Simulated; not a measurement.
# MgO2H2Fe4Sn2Ru2, r2SCAN: a self-consistent calculation at fixed positions

Program: an electronic-structure code (development build), plane waves with its own PAW datasets. The cell is a stack of two films. It was generated, and needn't be a real material.

## Input

Lengths are in Å, energies in eV and positions fractional. Keys for the starting density, mixing and convergence are left out.

```yaml
crystal:
  lattice:
    - [4.648105, 0.030906, -0.094237]
    - [-0.028729, -4.488907, 0.025985]
    - [-0.146876, -0.04357, 7.292364]
  atoms:
    - { symbol: Mg, position: [0.05072, 0.824973, 0.119663] }
    - { symbol: O, position: [0.712099, 0.040128, 0.122611] }
    - { symbol: O, position: [0.38383, 0.606804, 0.12531] }
    - { symbol: H, position: [0.722961, 0.239915, 0.122926] }
    - { symbol: H, position: [0.390272, 0.415686, 0.123099] }
    - { symbol: Fe, position: [0.783922, 0.452834, 0.5754] }
    - { symbol: Fe, position: [0.279707, 0.961005, 0.899104] }
    - { symbol: Fe, position: [0.281617, 0.953543, 0.573462] }
    - { symbol: Fe, position: [0.792171, 0.453596, 0.901673] }
    - { symbol: Sn, position: [0.784562, 0.954524, 0.408933] }
    - { symbol: Sn, position: [0.286858, 0.463609, 0.737868] }
    - { symbol: Ru, position: [0.291732, 0.456301, 0.404073] }
    - { symbol: Ru, position: [0.782977, 0.956341, 0.738318] }
kpoints:
  mp_grid: { grid: [4, 4, 3], shift: [0.5, 0.5, 0.0] }
magnetization:
  spin_polarized: false
scf:
  occupations: { method: fermi_dirac }
  lower_state_search: "off"
hamiltonian:
  pseudopotentials: { kind: paw }
  xc: r2scan
basis:
  ecutwfc: 500
```

## Result

- Free energy: -44883.6041 eV per cell, -3452.5849 eV per atom (its zero depends on the PAW datasets)
- Energy extrapolated to zero smearing: -44883.3038 eV per cell
- Valence electrons: 148
- k-points at the start of the run: 24
- Spin: not polarised

Electrons near each atom are the smooth valence density's integral over a sphere (radii in Å: Mg 1.40, O 0.95, H 0.66, Fe 1.40, Sn 1.40, Ru 1.40). The spheres may overlap, only waves up to 11 Å⁻¹ are summed, and the values aren't ionic charges.

| Atom | Electrons |
|---|---|
| Mg 1 | 10.39 |
| O 2 | 6.00 |
| O 3 | 6.03 |
| H 4 | 1.30 |
| H 5 | 1.41 |
| Fe 6 | 16.13 |
| Fe 7 | 15.99 |
| Fe 8 | 16.13 |
| Fe 9 | 15.82 |
| Sn 10 | 12.70 |
| Sn 11 | 12.84 |
| Ru 12 | 15.26 |
| Ru 13 | 15.45 |

Long-wave Fourier components of the smooth valence density, as its integral over the cell times exp(-iG·r), in electrons:

| h k l | d, Å | Re | Im |
|---|---|---|---|
| 0 0 1 | 7.287 | -11.0 | 27.7 |
| 1 0 0 | 4.645 | 2.54 | -0.90 |
| 0 1 0 | 4.488 | 4.19 | 8.21 |
| 1 0 -1 | 3.990 | 6.44 | 0.41 |
| 1 0 1 | 3.847 | -0.36 | 0.78 |
| 0 1 1 | 3.841 | 8.73 | 5.91 |
| 0 1 -1 | 3.802 | -0.44 | 5.09 |
| 0 0 2 | 3.644 | 11.1 | 1.03 |
| 1 -1 0 | 3.248 | -4.95 | -7.16 |
| 1 1 0 | 3.207 | 12.4 | 0.89 |
| 1 -1 -1 | 3.008 | -22.0 | -3.58 |
| 1 1 -1 | 2.957 | -15.9 | -0.72 |
| 1 -1 1 | 2.928 | 7.73 | -19.1 |
| 1 0 -2 | 2.925 | -0.80 | 0.27 |

This state isn't known to be the ground state.
